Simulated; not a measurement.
# O4Ag4K4, r2SCAN: a self-consistent calculation at fixed positions

Program: an electronic-structure code (development build), plane waves with its own PAW datasets. The cell is disordered. It was generated, and needn't be a real material.

## Input

Lengths are in Å, energies in eV and positions fractional. Keys for the starting density, mixing and convergence are left out.

```yaml
crystal:
  lattice:
    - [7.753085, -0.345777, -0.970441]
    - [0.555414, 6.490469, 1.064631]
    - [-0.919202, 0.076633, 5.671126]
  atoms:
    - { symbol: O, position: [0.009537, 0.221762, 0.725218] }
    - { symbol: O, position: [0.799444, 0.67211, 0.086327] }
    - { symbol: O, position: [0.542937, 0.908406, 0.727553] }
    - { symbol: O, position: [0.217809, 0.675193, 0.618077] }
    - { symbol: Ag, position: [0.851648, 0.901417, 0.709905] }
    - { symbol: Ag, position: [0.23993, 0.321925, 0.017422] }
    - { symbol: Ag, position: [0.330956, 0.19011, 0.620459] }
    - { symbol: Ag, position: [0.067362, 0.487558, 0.31847] }
    - { symbol: K, position: [0.634473, 0.177611, 0.112405] }
    - { symbol: K, position: [0.053675, 0.969301, 0.252028] }
    - { symbol: K, position: [0.715541, 0.476579, 0.575255] }
    - { symbol: K, position: [0.386283, 0.748332, 0.065687] }
kpoints:
  mp_grid: { grid: [3, 3, 4], shift: [0.0, 0.0, 0.0] }
magnetization:
  spin_polarized: false
scf:
  occupations: { method: fermi_dirac }
  lower_state_search: "off"
hamiltonian:
  pseudopotentials: { kind: paw }
  xc: r2scan
basis:
  ecutwfc: 500
```

## Result

- Free energy: -38851.5507 eV per cell, -3237.6292 eV per atom (its zero depends on the PAW datasets)
- Energy extrapolated to zero smearing: -38851.4561 eV per cell
- Valence electrons: 136
- k-points at the start of the run: 19
- Spin: not polarised

Electrons near each atom are the smooth valence density's integral over a sphere (radii in Å: O 0.95, Ag 1.40, K 1.40). The spheres may overlap, only waves up to 11 Å⁻¹ are summed, and the values aren't ionic charges.

| Atom | Electrons |
|---|---|
| O 1 | 5.43 |
| O 2 | 5.40 |
| O 3 | 5.38 |
| O 4 | 5.38 |
| Ag 5 | 17.82 |
| Ag 6 | 17.97 |
| Ag 7 | 17.91 |
| Ag 8 | 17.92 |
| K 9 | 7.83 |
| K 10 | 7.88 |
| K 11 | 7.82 |
| K 12 | 7.85 |

Long-wave Fourier components of the smooth valence density, as the integral over the cell of the density times exp(-iG·r), in electrons:

| h k l | d, Å | Re | Im |
|---|---|---|---|
| 1 0 0 | 7.487 | 16.9 | -19.3 |
| 0 1 0 | 6.502 | -0.66 | -13.8 |
| 0 0 1 | 5.431 | -2.12 | 11.4 |
| 1 0 -1 | 5.161 | 0.96 | 7.83 |
| 1 1 0 | 5.084 | -35.4 | 19.0 |
| 1 -1 0 | 4.751 | 16.8 | 8.31 |
| 0 1 1 | 4.572 | -0.41 | 23.3 |
| 1 -1 -1 | 4.292 | 7.09 | -8.92 |
| 1 0 1 | 3.895 | -15.6 | -13.8 |
| 0 1 -1 | 3.856 | -1.65 | -25.4 |
| 1 1 -1 | 3.832 | 2.24 | 3.90 |
| 2 0 0 | 3.744 | -16.5 | 5.14 |
| 2 0 -1 | 3.607 | 21.2 | 12.6 |
| 1 1 1 | 3.602 | -3.51 | -1.09 |

This state isn't known to be the ground state.
